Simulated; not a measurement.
# Br4Rb2I2Pd, PBE: a self-consistent calculation at fixed positions

Program: an electronic-structure code (development build), plane waves with its own PAW datasets. The cell is strained, with displaced atoms. It was generated, and needn't be a real material.

## Input

Lengths are in Å, energies in eV and positions fractional. Keys for the starting density, mixing and convergence are left out.

```yaml
crystal:
  lattice:
    - [-4.416528, 4.393444, 4.685047]
    - [4.379873, -4.233887, 4.502164]
    - [4.488478, 4.305837, -4.53633]
  atoms:
    - { symbol: Br, position: [0.217243, 0.19588, 0.395097] }
    - { symbol: Br, position: [0.197706, 0.788295, 0.974938] }
    - { symbol: Br, position: [0.802366, 0.818663, 0.606917] }
    - { symbol: Br, position: [0.794441, 0.209054, 0.991369] }
    - { symbol: Rb, position: [0.224637, 0.760577, 0.481951] }
    - { symbol: Rb, position: [0.766606, 0.24901, 0.528183] }
    - { symbol: I, position: [0.332982, 0.36344, 0.005844] }
    - { symbol: I, position: [0.63084, 0.652858, 0.008751] }
    - { symbol: Pd, position: [0.026108, 0.011736, 0.006415] }
kpoints:
  mp_grid: { grid: [3, 3, 3], shift: [0.5, 0.5, 0.5] }
magnetization:
  spin_polarized: false
scf:
  occupations: { method: fermi_dirac }
  lower_state_search: "off"
hamiltonian:
  pseudopotentials: { kind: paw }
  xc: pbe
basis:
  ecutwfc: 420
```

## Result

- Free energy: -39674.0346 eV per cell, -4408.2261 eV per atom (its zero depends on the PAW datasets)
- Energy extrapolated to zero smearing: -39674.0331 eV per cell
- Valence electrons: 98
- k-points at the start of the run: 14
- Spin: not polarised

Electrons near each atom are the smooth valence density's integral over a sphere (radii in Å: Br 1.40, Rb 1.40, I 1.40, Pd 1.40). The spheres may overlap, only waves up to 11 Å⁻¹ are summed, and the values aren't ionic charges.

| Atom | Electrons |
|---|---|
| Br 1 | 6.09 |
| Br 2 | 6.07 |
| Br 3 | 6.06 |
| Br 4 | 6.01 |
| Rb 5 | 7.42 |
| Rb 6 | 7.42 |
| I 7 | 15.04 |
| I 8 | 15.05 |
| Pd 9 | 17.22 |

Long-wave Fourier components of the smooth valence density, as its integral over the cell times exp(-iG·r), in electrons:

| h k l | d, Å | Re | Im |
|---|---|---|---|
| 1 0 0 | 6.425 | 6.83 | -4.65 |
| 1 0 -1 | 6.405 | 5.97 | -5.29 |
| 0 1 0 | 6.353 | 5.59 | -0.46 |
| 0 0 1 | 6.260 | 33.9 | -0.27 |
| 0 1 -1 | 6.207 | 1.64 | -0.92 |
| 1 -1 0 | 6.157 | 32.7 | 2.24 |
| 1 1 -1 | 4.591 | 14.4 | -5.71 |
| 1 -1 -1 | 4.434 | 36.7 | 6.60 |
| 1 -1 1 | 4.347 | 35.3 | 0.73 |
| 1 1 0 | 3.736 | 18.6 | -2.67 |
| 2 0 -1 | 3.735 | 17.6 | -5.29 |
| 1 1 -2 | 3.669 | 18.8 | -3.16 |
| 0 1 1 | 3.660 | -5.19 | 0.31 |
| 1 0 1 | 3.649 | -7.18 | -2.81 |

This state isn't known to be the ground state.
